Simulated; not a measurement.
# In8Pt2Tm2, PBE: a self-consistent calculation at fixed positions

Program: an electronic-structure code (development build), plane waves with its own PAW datasets. The cell is a known structure type with other elements put in, then strained and with its atoms displaced. It was generated, and needn't be a real material.

## Input

Lengths are in Å, energies in eV and positions fractional. Keys for the starting density, mixing and convergence are left out.

```yaml
crystal:
  lattice:
    - [4.425643, 0.041939, -0.038139]
    - [2.134747, -8.059202, 0.015363]
    - [0.064489, 0.031275, -7.458455]
  atoms:
    - { symbol: In, position: [0.505057, 0.039392, 0.025831] }
    - { symbol: In, position: [0.486069, 0.022319, 0.488068] }
    - { symbol: Pt, position: [0.740295, 0.451129, 0.700682] }
    - { symbol: Pt, position: [0.231613, 0.561462, 0.271308] }
    - { symbol: In, position: [0.311802, 0.332366, 0.940806] }
    - { symbol: In, position: [0.673904, 0.638727, 0.422259] }
    - { symbol: In, position: [0.693321, 0.611655, 0.046352] }
    - { symbol: In, position: [0.31977, 0.384121, 0.562275] }
    - { symbol: Tm, position: [0.129832, 0.783737, 0.713829] }
    - { symbol: Tm, position: [0.923344, 0.233785, 0.22227] }
    - { symbol: In, position: [0.987342, 0.121209, 0.722317] }
    - { symbol: In, position: [0.036135, 0.864975, 0.253938] }
kpoints:
  mp_grid: { grid: [4, 3, 3], shift: [0.0, 0.5, 0.0] }
magnetization:
  spin_polarized: false
scf:
  occupations: { method: fermi_dirac }
  lower_state_search: "off"
hamiltonian:
  pseudopotentials: { kind: paw }
  xc: pbe
basis:
  ecutwfc: 420
```

## Result

- Free energy: -95653.1362 eV per cell, -7971.0947 eV per atom (its zero depends on the PAW datasets)
- Energy extrapolated to zero smearing: -95652.7392 eV per cell
- Valence electrons: 186
- k-points at the start of the run: 19
- Spin: not polarised

Electrons near each atom are the smooth valence density's integral over a sphere (radii in Å: In 1.40, Pt 1.40, Tm 1.40). The spheres may overlap, only waves up to 11 Å⁻¹ are summed, and the values aren't ionic charges.

| Atom | Electrons |
|---|---|
| In 1 | 11.63 |
| In 2 | 11.56 |
| Pt 3 | 17.25 |
| Pt 4 | 17.28 |
| In 5 | 11.66 |
| In 6 | 11.85 |
| In 7 | 11.52 |
| In 8 | 11.92 |
| Tm 9 | 20.86 |
| Tm 10 | 20.91 |
| In 11 | 11.67 |
| In 12 | 11.66 |

Long-wave Fourier components of the smooth valence density, as its integral over the cell times exp(-iG·r), in electrons:

| h k l | d, Å | Re | Im |
|---|---|---|---|
| 0 1 0 | 8.079 | -16.4 | -4.46 |
| 0 0 1 | 7.457 | -9.84 | -3.95 |
| 0 1 -1 | 5.502 | 6.33 | -10.9 |
| 0 1 1 | 5.457 | 2.95 | -9.02 |
| 1 0 0 | 4.288 | 14.1 | -6.87 |
| 1 1 0 | 4.247 | 15.6 | -3.97 |
| 0 2 0 | 4.039 | -0.69 | -6.09 |
| 1 0 1 | 3.748 | 4.26 | 0.32 |
| 0 0 2 | 3.729 | -30.0 | -19.8 |
| 1 1 1 | 3.713 | -7.58 | 5.35 |
| 1 0 -1 | 3.688 | -5.53 | 7.36 |
| 1 1 -1 | 3.668 | -6.70 | -9.14 |
| 0 2 -1 | 3.564 | 15.2 | -6.23 |
| 0 2 1 | 3.540 | -28.9 | -4.36 |

This state isn't known to be the ground state.
